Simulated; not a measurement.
# OH, RPBE: a self-consistent calculation at fixed positions

Program: an electronic-structure code (development build), plane waves with its own PAW datasets. The system is an isolated atom, molecule or cluster in a periodic box.

## Input

Lengths are in Å, energies in eV and positions fractional. Keys for the starting density, mixing and convergence are left out.

```yaml
crystal:
  lattice:
    - [9.501411, 0.0, 0.0]
    - [0.0, 9.38751, 0.0]
    - [0.0, 0.0, 9.125971]
  atoms:
    - { symbol: O, position: [0.465814361, 0.53731551, 0.510157479], spin: 1.08 }
    - { symbol: H, position: [0.534185639, 0.46268449, 0.489842521], spin: 0.6 }
kpoints:
  mp_grid: { grid: [1, 1, 1], shift: [0.0, 0.0, 0.0] }
magnetization:
  spin_polarized: true
scf:
  occupations: { method: gaussian, width: 0.0383 }
hamiltonian:
  pseudopotentials: { kind: paw }
  xc: rpbe
basis:
  ecutwfc: 420
```

## Result

- Free energy: -582.4097 eV per cell, -291.2049 eV per atom (its zero depends on the PAW datasets)
- Energy extrapolated to zero smearing: -582.4097 eV per cell
- Valence electrons: 7
- k-points at the start of the run: 1
- Spin: collinear
- Total spin moment of the cell: about 1.0 μB

Electrons near each atom are the smooth valence density's integral over a sphere (radii in Å: O 0.95, H 0.66). The spheres may overlap, only waves up to 11 Å⁻¹ are summed, and the values aren't ionic charges. The spin moments are the program's own, from other spheres that don't overlap.

| Atom | Electrons | Spin moment, μB |
|---|---|---|
| O 1 | 5.48 | 0.32 |
| H 2 | 1.04 | -0.01 |

Long-wave Fourier components of the smooth valence density, as its integral over the cell times exp(-iG·r), in electrons:

| h k l | d, Å | Re | Im |
|---|---|---|---|
| 1 0 0 | 9.501 | -6.56 | -1.16 |
| 0 1 0 | 9.387 | -6.53 | 1.26 |
| 0 0 1 | 9.126 | -6.72 | 0.35 |
| 1 1 0 | 6.678 | 6.40 | -0.10 |
| 1 -1 0 | 6.678 | 5.84 | 2.27 |
| 1 0 1 | 6.582 | 6.38 | 0.79 |
| 1 0 -1 | 6.582 | 6.22 | 1.44 |
| 0 1 1 | 6.543 | 6.16 | -1.53 |
| 0 1 -1 | 6.543 | 6.38 | -0.89 |
| 1 1 1 | 5.389 | -6.13 | 0.41 |
| 1 1 -1 | 5.389 | -6.19 | -0.22 |
| 1 -1 1 | 5.389 | -5.79 | -1.90 |
| 1 -1 -1 | 5.389 | -5.43 | -2.47 |
| 2 0 0 | 4.751 | 5.41 | 2.00 |

This state isn't known to be the ground state.
